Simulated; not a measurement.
# Co3B2Ce, LDA with spin-orbit coupling: a self-consistent calculation at fixed positions

Program: an electronic-structure code (development build), plane waves with its own PAW datasets. The cell matches entry 1510931 of the Crystallography Open Database, at 1.026 times its volume per atom.

## Input

Lengths are in Å, energies in eV and positions fractional. Keys for the starting density, mixing and convergence are left out.

```yaml
crystal:
  lattice:
    - [2.551972, 4.42014, 0.0]
    - [-2.551972, 4.42014, 0.0]
    - [0.0, 0.0, 3.063778]
  atoms:
    - { symbol: Co, position: [0.5, 0.5, 0.5] }
    - { symbol: Co, position: [0.5, 0.0, 0.5] }
    - { symbol: Co, position: [0.0, 0.5, 0.5] }
    - { symbol: B, position: [0.3333, 0.3334, 0.0] }
    - { symbol: B, position: [0.6666, 0.6667, 0.0] }
    - { symbol: Ce, position: [0.0, 0.0, 0.0] }
kpoints:
  mp_grid: { grid: [4, 4, 6], shift: [0.0, 0.0, 0.5] }
magnetization:
  noncollinear: true
  spin_orbit: true
scf:
  occupations: { method: methfessel_paxton, width: 0.0535 }
hamiltonian:
  pseudopotentials: { kind: paw_fr }
  xc: lda
basis:
  ecutwfc: 420
```

## Result

- Free energy: -21894.8603 eV per cell, -3649.1434 eV per atom (its zero depends on the PAW datasets)
- Energy extrapolated to zero smearing: -21894.8605 eV per cell
- Valence electrons: 69
- k-points at the start of the run: 21
- Spin: spinor wavefunctions, with every site's spin moment under 0.01 μB

Electrons near each atom are the smooth valence density's integral over a sphere (radii in Å: Co 1.39, B 1.15, Ce 1.40). The spheres may overlap, only waves up to 11 Å⁻¹ are summed, and the values aren't ionic charges.

| Atom | Electrons |
|---|---|
| Co 1 | 17.23 |
| Co 2 | 17.23 |
| Co 3 | 17.23 |
| B 4 | 2.85 |
| B 5 | 2.85 |
| Ce 6 | 9.46 |

Long-wave Fourier components of the smooth valence density, as its integral over the cell times exp(-iG·r), in electrons:

| h k l | d, Å | Re | Im |
|---|---|---|---|
| 0 1 0 | 4.420 | -9.28 | 0.00 |
| 1 0 0 | 4.420 | -9.28 | 0.00 |
| 1 1 0 | 4.420 | -9.28 | 0.00 |
| 0 0 1 | 3.064 | -30.7 | 0.00 |
| 1 -1 0 | 2.552 | -6.33 | 0.00 |
| 1 2 0 | 2.552 | -6.33 | 0.00 |
| 2 1 0 | 2.552 | -6.33 | 0.00 |
| 0 1 1 | 2.518 | 13.6 | 0.00 |
| 0 1 -1 | 2.518 | 13.6 | 0.00 |
| 1 0 1 | 2.518 | 13.6 | 0.00 |
| 1 0 -1 | 2.518 | 13.6 | 0.00 |
| 1 1 1 | 2.518 | 13.6 | 0.00 |
| 1 1 -1 | 2.518 | 13.6 | 0.00 |
| 0 2 0 | 2.210 | 32.5 | 0.00 |

This state isn't known to be the ground state. An open f shell has many self-consistent states, and a run often ends in a higher one.
